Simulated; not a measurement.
# ZrCs2Cl6, Hartree-Fock: a self-consistent calculation at fixed positions

Program: an electronic-structure code (development build), plane waves with its own PAW datasets. The cell is strained, with displaced atoms. It was generated, and needn't be a real material.

## Input

Lengths are in Å, energies in eV and positions fractional. Keys for the starting density, mixing and convergence are left out.

```yaml
crystal:
  lattice:
    - [-0.248486, 5.386193, 5.1839]
    - [5.067217, -0.115901, 5.051315]
    - [4.980107, 5.166498, -0.028791]
  atoms:
    - { symbol: Zr, position: [0.000337, 0.9984, 0.998288] }
    - { symbol: Cs, position: [0.250654, 0.243182, 0.254545] }
    - { symbol: Cs, position: [0.745938, 0.743988, 0.756342] }
    - { symbol: Cl, position: [0.761565, 0.239457, 0.23219] }
    - { symbol: Cl, position: [0.232762, 0.770074, 0.234534] }
    - { symbol: Cl, position: [0.231115, 0.764667, 0.770228] }
    - { symbol: Cl, position: [0.760184, 0.246749, 0.756413] }
    - { symbol: Cl, position: [0.227876, 0.238275, 0.767589] }
    - { symbol: Cl, position: [0.765047, 0.756465, 0.23166] }
kpoints:
  mp_grid: { grid: [2, 2, 2], shift: [0, 0, 0] }
magnetization:
  spin_polarized: false
scf:
  occupations: { method: gaussian, width: 0.0837 }
hamiltonian:
  pseudopotentials: { kind: paw }
  xc: hf
basis:
  ecutwfc: 420
```

## Result

The hybrid ran on the mesh above. Its free energy and density were then corrected to a 3×3×3 mesh, by adding the change that a PBE run showed between the two meshes.

- Free energy: -21759.1529 eV per cell, -2417.6837 eV per atom (its zero depends on the PAW datasets)
- Valence electrons: 72
- k-points at the start of the run: 8
- Spin: not polarised

Electrons near each atom are the smooth valence density's integral over a sphere (radii in Å: Zr 1.40, Cs 1.40, Cl 1.28). The spheres may overlap, only waves up to 11 Å⁻¹ are summed, and the values aren't ionic charges.

| Atom | Electrons |
|---|---|
| Zr 1 | 9.71 |
| Cs 2 | 6.67 |
| Cs 3 | 6.67 |
| Cl 4 | 6.33 |
| Cl 5 | 6.31 |
| Cl 6 | 6.35 |
| Cl 7 | 6.30 |
| Cl 8 | 6.35 |
| Cl 9 | 6.33 |

Long-wave Fourier components of the smooth valence density, as the integral over the cell of the density times exp(-iG·r), in electrons:

| h k l | d, Å | Re | Im |
|---|---|---|---|
| 1 0 0 | 6.236 | 12.9 | 0.11 |
| 0 1 0 | 6.026 | 11.9 | 0.01 |
| 0 0 1 | 5.902 | 12.9 | 0.10 |
| 1 1 1 | 5.853 | 12.2 | 0.21 |
| 1 0 1 | 5.325 | 8.33 | 0.24 |
| 0 1 1 | 5.138 | 8.39 | 0.28 |
| 1 1 0 | 5.130 | 8.37 | -1.20 |
| 1 -1 0 | 3.821 | 6.74 | -1.33 |
| 2 1 1 | 3.729 | 6.57 | -0.18 |
| 1 0 -1 | 3.687 | 6.68 | -0.23 |
| 0 1 -1 | 3.661 | 6.37 | 1.16 |
| 1 1 2 | 3.586 | 6.31 | 0.26 |
| 1 2 1 | 3.576 | 6.16 | -0.24 |
| 2 0 1 | 3.275 | 5.95 | -0.05 |

This state isn't known to be the ground state.
